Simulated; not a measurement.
# K2P2H4O4F, PBE: a self-consistent calculation at fixed positions

Program: an electronic-structure code (development build), plane waves with its own PAW datasets. The cell is a crystal's, with a point defect. It was generated, and needn't be a real material.

## Input

Lengths are in Å, energies in eV and positions fractional. Keys for the starting density, mixing and convergence are left out.

```yaml
crystal:
  lattice:
    - [3.834618, 3.744212, -0.122715]
    - [3.875075, -3.784768, -0.141739]
    - [3.576165, -0.034388, -6.721553]
  atoms:
    - { symbol: K, position: [0.664584, 0.359745, 0.75182] }
    - { symbol: K, position: [0.358862, 0.619991, 0.247811] }
    - { symbol: P, position: [0.175111, 0.812854, 0.754349] }
    - { symbol: P, position: [0.817349, 0.164208, 0.252895] }
    - { symbol: H, position: [0.943252, 0.803371, 0.888302] }
    - { symbol: H, position: [0.18175, 0.054944, 0.610171] }
    - { symbol: H, position: [0.061058, 0.199704, 0.100144] }
    - { symbol: H, position: [0.791978, 0.946566, 0.385033] }
    - { symbol: O, position: [0.405391, 0.829477, 0.841008] }
    - { symbol: O, position: [0.190723, 0.610027, 0.641051] }
    - { symbol: O, position: [0.582932, 0.166734, 0.163131] }
    - { symbol: O, position: [0.823042, 0.416462, 0.328233] }
    - { symbol: F, position: [0.039994, 0.996682, 0.485837] }
kpoints:
  mp_grid: { grid: [4, 4, 3], shift: [0.0, 0.5, 0.5] }
magnetization:
  spin_polarized: false
scf:
  occupations: { method: fermi_dirac }
  lower_state_search: "off"
hamiltonian:
  pseudopotentials: { kind: paw }
  xc: pbe
basis:
  ecutwfc: 420
```

## Result

- Free energy: -7729.4278 eV per cell, -594.5714 eV per atom (its zero depends on the PAW datasets)
- Energy extrapolated to zero smearing: -7729.3264 eV per cell
- Valence electrons: 63
- k-points at the start of the run: 24
- Spin: not polarised

Electrons near each atom are the smooth valence density's integral over a sphere (radii in Å: K 1.40, P 1.39, H 0.66, O 0.95, F 0.96). The spheres may overlap, only waves up to 11 Å⁻¹ are summed, and the values aren't ionic charges.

| Atom | Electrons |
|---|---|
| K 1 | 7.81 |
| K 2 | 7.82 |
| P 3 | 7.06 |
| P 4 | 6.81 |
| H 5 | 0.86 |
| H 6 | 0.79 |
| H 7 | 0.80 |
| H 8 | 0.93 |
| O 9 | 5.71 |
| O 10 | 5.72 |
| O 11 | 5.71 |
| O 12 | 5.67 |
| F 13 | 6.63 |

Long-wave Fourier components of the smooth valence density, as its integral over the cell times exp(-iG·r), in electrons:

| h k l | d, Å | Re | Im |
|---|---|---|---|
| 0 0 1 | 6.595 | -6.71 | -1.35 |
| 0 1 0 | 5.015 | -1.65 | 0.51 |
| 0 1 1 | 5.007 | -9.08 | -0.37 |
| 1 0 0 | 4.980 | -1.71 | -1.45 |
| 1 0 1 | 4.950 | -4.74 | 2.26 |
| 1 1 1 | 3.857 | -4.57 | 1.51 |
| 1 -1 0 | 3.764 | -15.1 | -1.64 |
| 0 1 -1 | 3.418 | 8.04 | -1.19 |
| 1 0 -1 | 3.414 | -18.1 | 1.80 |
| 0 1 2 | 3.410 | 8.54 | 2.59 |
| 1 0 2 | 3.385 | 7.42 | -2.26 |
| 1 1 0 | 3.341 | 22.8 | -1.25 |
| 1 1 2 | 3.318 | 4.76 | 0.10 |
| 0 0 2 | 3.297 | -16.5 | 0.57 |

This state isn't known to be the ground state.
